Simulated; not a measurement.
# PTe, r2SCAN: a self-consistent calculation at fixed positions

Program: an electronic-structure code (development build), plane waves with its own PAW datasets. The system is an isolated atom, molecule or cluster in a periodic box.

## Input

Lengths are in Å, energies in eV and positions fractional. Keys for the starting density, mixing and convergence are left out.

```yaml
crystal:
  lattice:
    - [8.765178, 0.0, 0.0]
    - [0.0, 10.233253, 0.0]
    - [0.0, 0.0, 8.729081]
  atoms:
    - { symbol: P, position: [0.533220881, 0.595616205, 0.518694178], spin: 0.5 }
    - { symbol: Te, position: [0.466779119, 0.404383795, 0.481305822], spin: 0.5 }
kpoints:
  mp_grid: { grid: [1, 1, 1], shift: [0.0, 0.0, 0.0] }
magnetization:
  spin_polarized: true
scf:
  occupations: { method: gaussian, width: 0.0567 }
hamiltonian:
  pseudopotentials: { kind: paw }
  xc: r2scan
basis:
  ecutwfc: 500
```

## Result

- Free energy: -7751.1190 eV per cell, -3875.5595 eV per atom (its zero depends on the PAW datasets)
- Energy extrapolated to zero smearing: -7751.1190 eV per cell
- Valence electrons: 21
- k-points at the start of the run: 1
- Spin: collinear
- Total spin moment of the cell: about 1.0 μB

Electrons near each atom are the smooth valence density's integral over a sphere (radii in Å: P 1.39, Te 1.40). The spheres may overlap, only waves up to 11 Å⁻¹ are summed, and the values aren't ionic charges. The spin moments are the program's own, from other spheres that don't overlap.

| Atom | Electrons | Spin moment, μB |
|---|---|---|
| P 1 | 4.54 | 0.23 |
| Te 2 | 14.33 | 0.06 |

Long-wave Fourier components of the smooth valence density, as its integral over the cell times exp(-iG·r), in electrons:

| h k l | d, Å | Re | Im |
|---|---|---|---|
| 0 1 0 | 10.233 | -16.2 | -5.90 |
| 1 0 0 | 8.765 | -18.8 | -2.13 |
| 0 0 1 | 8.729 | -19.1 | -1.21 |
| 1 1 0 | 6.657 | 12.5 | 7.21 |
| 1 -1 0 | 6.657 | 16.7 | -3.80 |
| 0 1 1 | 6.641 | 13.6 | 6.55 |
| 0 1 -1 | 6.641 | 16.0 | 4.62 |
| 1 0 1 | 6.185 | 16.6 | 3.14 |
| 1 0 -1 | 6.185 | 17.7 | 0.90 |
| 1 1 1 | 5.293 | -10.0 | -7.61 |
| 1 1 -1 | 5.293 | -12.9 | -6.08 |
| 1 -1 1 | 5.293 | -15.9 | 2.57 |
| 1 -1 -1 | 5.293 | -14.7 | 4.64 |
| 0 2 0 | 5.117 | 5.97 | 8.82 |

This state isn't known to be the ground state.
